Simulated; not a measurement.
# Tl2Au6Rb4, PBE: a self-consistent calculation at fixed positions

Program: an electronic-structure code (development build), plane waves with its own PAW datasets. The cell is strained, with displaced atoms. It was generated, and needn't be a real material.

## Input

Lengths are in Å, energies in eV and positions fractional. Keys for the starting density, mixing and convergence are left out.

```yaml
crystal:
  lattice:
    - [5.8291, -0.053869, -0.129882]
    - [-0.064166, 6.880231, -0.131512]
    - [-0.207563, -0.176441, 9.382287]
  atoms:
    - { symbol: Tl, position: [0.241499, 0.487243, 0.579937] }
    - { symbol: Tl, position: [0.764608, 0.492406, 0.416961] }
    - { symbol: Au, position: [0.244716, 0.205947, 0.785821] }
    - { symbol: Au, position: [0.255214, 0.786052, 0.779592] }
    - { symbol: Au, position: [0.749095, 0.789705, 0.214803] }
    - { symbol: Au, position: [0.75601, 0.214503, 0.212058] }
    - { symbol: Au, position: [0.000163, 0.004501, 0.000199] }
    - { symbol: Au, position: [0.516734, 0.989463, 0.008095] }
    - { symbol: Rb, position: [0.25229, 0.008641, 0.388238] }
    - { symbol: Rb, position: [0.754836, 0.000138, 0.6296] }
    - { symbol: Rb, position: [0.230614, 0.503665, 0.132977] }
    - { symbol: Rb, position: [0.768141, 0.493847, 0.874723] }
kpoints:
  mp_grid: { grid: [3, 3, 2], shift: [0.5, 0.0, 0.5] }
magnetization:
  spin_polarized: false
scf:
  occupations: { method: fermi_dirac }
  lower_state_search: "off"
hamiltonian:
  pseudopotentials: { kind: paw }
  xc: pbe
basis:
  ecutwfc: 420
```

## Result

- Free energy: -114856.7310 eV per cell, -9571.3942 eV per atom (its zero depends on the PAW datasets)
- Energy extrapolated to zero smearing: -114856.7036 eV per cell
- Valence electrons: 176
- k-points at the start of the run: 9
- Spin: not polarised

Electrons near each atom are the smooth valence density's integral over a sphere (radii in Å: Tl 1.40, Au 1.40, Rb 1.40). The spheres may overlap, only waves up to 11 Å⁻¹ are summed, and the values aren't ionic charges.

| Atom | Electrons |
|---|---|
| Tl 1 | 11.31 |
| Tl 2 | 11.32 |
| Au 3 | 17.79 |
| Au 4 | 17.80 |
| Au 5 | 17.80 |
| Au 6 | 17.85 |
| Au 7 | 17.75 |
| Au 8 | 17.79 |
| Rb 9 | 7.45 |
| Rb 10 | 7.46 |
| Rb 11 | 7.46 |
| Rb 12 | 7.46 |

Long-wave Fourier components of the smooth valence density, as its integral over the cell times exp(-iG·r), in electrons:

| h k l | d, Å | Re | Im |
|---|---|---|---|
| 0 0 1 | 9.370 | 30.0 | -0.57 |
| 0 1 0 | 6.875 | 28.4 | -1.21 |
| 1 0 0 | 5.824 | 3.97 | 1.69 |
| 0 1 -1 | 5.648 | 35.6 | 0.49 |
| 0 1 1 | 5.444 | 35.1 | 1.78 |
| 1 0 -1 | 5.049 | -54.0 | 3.03 |
| 1 0 1 | 4.850 | 53.2 | 3.43 |
| 0 0 2 | 4.685 | -15.1 | -2.84 |
| 1 -1 0 | 4.488 | -2.32 | 4.26 |
| 1 1 0 | 4.401 | -2.55 | -2.01 |
| 1 1 -1 | 4.077 | -4.83 | -0.98 |
| 1 -1 -1 | 4.063 | -5.03 | 2.26 |
| 1 -1 1 | 4.033 | 4.88 | 4.39 |
| 0 1 -2 | 3.943 | 6.96 | 1.01 |

This state isn't known to be the ground state.
